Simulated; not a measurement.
# Cs2InAgCl6, PBE with spin-orbit coupling: a self-consistent calculation at fixed positions

Program: an electronic-structure code (development build), plane waves with its own PAW datasets. The cell is strained, with displaced atoms. It was generated, and needn't be a real material.

## Input

Lengths are in Å, energies in eV and positions fractional. Keys for the starting density, mixing and convergence are left out.

```yaml
crystal:
  lattice:
    - [0.00558, 5.242737, 5.234215]
    - [5.235995, -0.0098, 5.249595]
    - [5.224963, 5.247086, 0.001231]
  atoms:
    - { symbol: Cs, position: [0.268725, 0.233473, 0.279714] }
    - { symbol: Cs, position: [0.728969, 0.68827, 0.724845] }
    - { symbol: In, position: [0.003526, 0.98823, 0.011922] }
    - { symbol: Ag, position: [0.526879, 0.501138, 0.511413] }
    - { symbol: Cl, position: [0.76718, 0.231632, 0.24211] }
    - { symbol: Cl, position: [0.290418, 0.737256, 0.196044] }
    - { symbol: Cl, position: [0.234533, 0.714121, 0.797472] }
    - { symbol: Cl, position: [0.746248, 0.249387, 0.753222] }
    - { symbol: Cl, position: [0.247531, 0.246681, 0.765179] }
    - { symbol: Cl, position: [0.70661, 0.796576, 0.258661] }
kpoints:
  mp_grid: { grid: [3, 3, 3], shift: [0.0, 0.5, 0.5] }
magnetization:
  noncollinear: true
  spin_orbit: true
scf:
  occupations: { method: fermi_dirac }
hamiltonian:
  pseudopotentials: { kind: paw_fr }
  xc: pbe
basis:
  ecutwfc: 420
```

## Result

- Free energy: -31032.8186 eV per cell, -3103.2819 eV per atom (its zero depends on the PAW datasets)
- Energy extrapolated to zero smearing: -31032.8183 eV per cell
- Valence electrons: 92
- k-points at the start of the run: 14
- Spin: spinor wavefunctions, with every site's spin moment under 0.01 μB

Electrons near each atom are the smooth valence density's integral over a sphere (radii in Å: Cs 1.40, In 1.40, Ag 1.40, Cl 1.28). The spheres may overlap, only waves up to 11 Å⁻¹ are summed, and the values aren't ionic charges.

| Atom | Electrons |
|---|---|
| Cs 1 | 6.69 |
| Cs 2 | 6.71 |
| In 3 | 11.32 |
| Ag 4 | 17.95 |
| Cl 5 | 6.23 |
| Cl 6 | 6.22 |
| Cl 7 | 6.23 |
| Cl 8 | 6.27 |
| Cl 9 | 6.20 |
| Cl 10 | 6.26 |

Long-wave Fourier components of the smooth valence density, as its integral over the cell times exp(-iG·r), in electrons:

| h k l | d, Å | Re | Im |
|---|---|---|---|
| 0 1 0 | 6.064 | -7.11 | 0.07 |
| 1 1 1 | 6.049 | 1.18 | 5.25 |
| 0 0 1 | 6.047 | -3.83 | 0.55 |
| 1 0 0 | 6.040 | -9.36 | 2.54 |
| 1 0 1 | 5.250 | 25.7 | -6.02 |
| 1 1 0 | 5.241 | 26.1 | -4.32 |
| 0 1 1 | 5.228 | 26.0 | -4.58 |
| 0 1 -1 | 3.714 | 21.8 | 8.57 |
| 1 2 1 | 3.707 | 20.1 | 1.15 |
| 1 -1 0 | 3.706 | 21.6 | 0.21 |
| 2 1 1 | 3.704 | 19.7 | -4.59 |
| 1 1 2 | 3.702 | 20.6 | -6.48 |
| 1 0 -1 | 3.696 | 22.2 | -6.05 |
| 1 -1 1 | 3.168 | -4.80 | 2.70 |

This state isn't known to be the ground state.
